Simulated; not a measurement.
# CdMgSn2H6, a composed functional: a self-consistent calculation at fixed positions

Program: an electronic-structure code (development build), plane waves with its own PAW datasets. The cell is a known structure type with other elements put in, at an estimated volume. It was generated, and needn't be a real material.

## Input

Lengths are in Å, energies in eV and positions fractional. Keys for the starting density, mixing and convergence are left out.

```yaml
crystal:
  lattice:
    - [2.611, 4.522381, 0.0]
    - [-2.611, 4.522381, 0.0]
    - [0.0, -3.01492, 5.699347]
  atoms:
    - { symbol: Cd, position: [0.0, 0.0, 0.0] }
    - { symbol: Mg, position: [0.5, 0.5, 0.5] }
    - { symbol: Sn, position: [0.2435, 0.2435, 0.7305] }
    - { symbol: Sn, position: [0.7565, 0.7565, 0.2695] }
    - { symbol: H, position: [0.7618, 0.7662, 0.8367] }
    - { symbol: H, position: [0.3087, 0.7618, 0.8367] }
    - { symbol: H, position: [0.7662, 0.3087, 0.8367] }
    - { symbol: H, position: [0.2382, 0.2338, 0.1633] }
    - { symbol: H, position: [0.6913, 0.2382, 0.1633] }
    - { symbol: H, position: [0.2338, 0.6913, 0.1633] }
kpoints:
  mp_grid: { grid: [4, 4, 3], shift: [0.0, 0.0, 0.0] }
magnetization:
  spin_polarized: false
scf:
  occupations: { method: tetrahedron }
  lower_state_search: "off"
hamiltonian:
  pseudopotentials: { kind: paw }
  xc:
    exchange: { pbe: { weight: 1.0, kappa: 0.859, mu: 0.2211 } }
    correlation: pbesol
basis:
  ecutwfc: 420
```

## Result

- Free energy: -22355.0197 eV per cell, -2235.5020 eV per atom (its zero depends on the PAW datasets)
- Valence electrons: 64
- k-points at the start of the run: 26
- Spin: not polarised

Electrons near each atom are the smooth valence density's integral over a sphere (radii in Å: Cd 1.40, Mg 1.40, Sn 1.40, H 0.66). The spheres may overlap, only waves up to 11 Å⁻¹ are summed, and the values aren't ionic charges.

| Atom | Electrons |
|---|---|
| Cd 1 | 19.03 |
| Mg 2 | 8.77 |
| Sn 3 | 11.98 |
| Sn 4 | 11.98 |
| H 5 | 0.61 |
| H 6 | 0.61 |
| H 7 | 0.61 |
| H 8 | 0.61 |
| H 9 | 0.61 |
| H 10 | 0.61 |

Long-wave Fourier components of the smooth valence density, as its integral over the cell times exp(-iG·r), in electrons:

| h k l | d, Å | Re | Im |
|---|---|---|---|
| 0 0 1 | 5.699 | 8.89 | 0.00 |
| 1 0 0 | 4.372 | 8.66 | 0.00 |
| 0 1 0 | 4.372 | 8.66 | 0.00 |
| 1 1 -1 | 4.372 | 8.67 | 0.00 |
| 1 0 -1 | 3.998 | 5.19 | 0.00 |
| 0 1 -1 | 3.998 | 5.19 | 0.00 |
| 1 1 0 | 3.998 | 5.19 | 0.00 |
| 0 1 1 | 3.107 | 35.8 | 0.00 |
| 1 0 1 | 3.107 | 35.8 | 0.00 |
| 1 1 -2 | 3.107 | 35.8 | 0.00 |
| 0 0 2 | 2.850 | 2.90 | 0.00 |
| 1 0 -2 | 2.728 | 10.1 | 0.00 |
| 0 1 -2 | 2.728 | 10.1 | 0.00 |
| 1 1 1 | 2.728 | 10.1 | 0.00 |

This state isn't known to be the ground state.
